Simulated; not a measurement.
# Pr2Ni4Ga4, r2SCAN: a self-consistent calculation at fixed positions

Program: an electronic-structure code (development build), plane waves with its own PAW datasets. The cell is a known structure type with other elements put in, then strained and with its atoms displaced. It was generated, and needn't be a real material.

## Input

Lengths are in Å, energies in eV and positions fractional. Keys for the starting density, mixing and convergence are left out.

```yaml
crystal:
  lattice:
    - [4.776101, 3.070197, 0.000537]
    - [4.718014, -2.977292, -0.003476]
    - [-0.092301, -3.028597, -6.315159]
  atoms:
    - { symbol: Pr, position: [0.828812, 0.915275, 0.740337] }
    - { symbol: Pr, position: [0.136046, 0.085267, 0.247888] }
    - { symbol: Ni, position: [0.540142, 0.520882, 0.811831] }
    - { symbol: Ni, position: [0.188675, 0.255801, 0.696992] }
    - { symbol: Ni, position: [0.455015, 0.491544, 0.196876] }
    - { symbol: Ni, position: [0.802161, 0.707978, 0.318521] }
    - { symbol: Ga, position: [0.461652, 0.857278, 0.980749] }
    - { symbol: Ga, position: [0.694897, 0.496534, 0.534438] }
    - { symbol: Ga, position: [0.536063, 0.14687, 0.03484] }
    - { symbol: Ga, position: [0.288271, 0.492223, 0.459309] }
kpoints:
  mp_grid: { grid: [4, 4, 3], shift: [0.0, 0.0, 0.0] }
magnetization:
  spin_polarized: false
scf:
  occupations: { method: fermi_dirac, width: 0.1206 }
  lower_state_search: standard
hamiltonian:
  pseudopotentials: { kind: paw }
  xc: r2scan
basis:
  ecutwfc: 500
```

## Result

- Free energy: -52437.7380 eV per cell, -5243.7738 eV per atom (its zero depends on the PAW datasets)
- Energy extrapolated to zero smearing: -52437.2211 eV per cell
- Valence electrons: 150
- k-points at the start of the run: 26
- Spin: not polarised

Electrons near each atom are the smooth valence density's integral over a sphere (radii in Å: Pr 1.40, Ni 1.38, Ga 1.40). The spheres may overlap, only waves up to 11 Å⁻¹ are summed, and the values aren't ionic charges.

| Atom | Electrons |
|---|---|
| Pr 1 | 10.32 |
| Pr 2 | 10.31 |
| Ni 3 | 17.68 |
| Ni 4 | 17.86 |
| Ni 5 | 17.81 |
| Ni 6 | 18.00 |
| Ga 7 | 13.11 |
| Ga 8 | 12.84 |
| Ga 9 | 12.96 |
| Ga 10 | 12.67 |

Long-wave Fourier components of the smooth valence density, as its integral over the cell times exp(-iG·r), in electrons:

| h k l | d, Å | Re | Im |
|---|---|---|---|
| 0 0 1 | 6.313 | -0.83 | -1.33 |
| 1 0 -1 | 4.776 | -31.4 | -2.41 |
| 1 0 0 | 4.754 | -37.6 | 0.48 |
| 1 1 0 | 4.746 | -2.90 | -4.45 |
| 0 1 0 | 4.700 | -29.8 | -0.29 |
| 0 1 1 | 4.687 | 39.5 | 3.15 |
| 1 1 -1 | 3.812 | -1.77 | 0.87 |
| 1 1 1 | 3.776 | 16.0 | -1.40 |
| 1 0 -2 | 3.268 | -2.92 | 0.77 |
| 1 0 1 | 3.248 | -22.4 | -0.93 |
| 0 1 -1 | 3.241 | 6.86 | -3.33 |
| 0 1 2 | 3.228 | -18.0 | -4.76 |
| 0 0 2 | 3.157 | -18.8 | 1.16 |
| 1 -1 -1 | 3.023 | -8.71 | -0.17 |

This state isn't known to be the ground state.
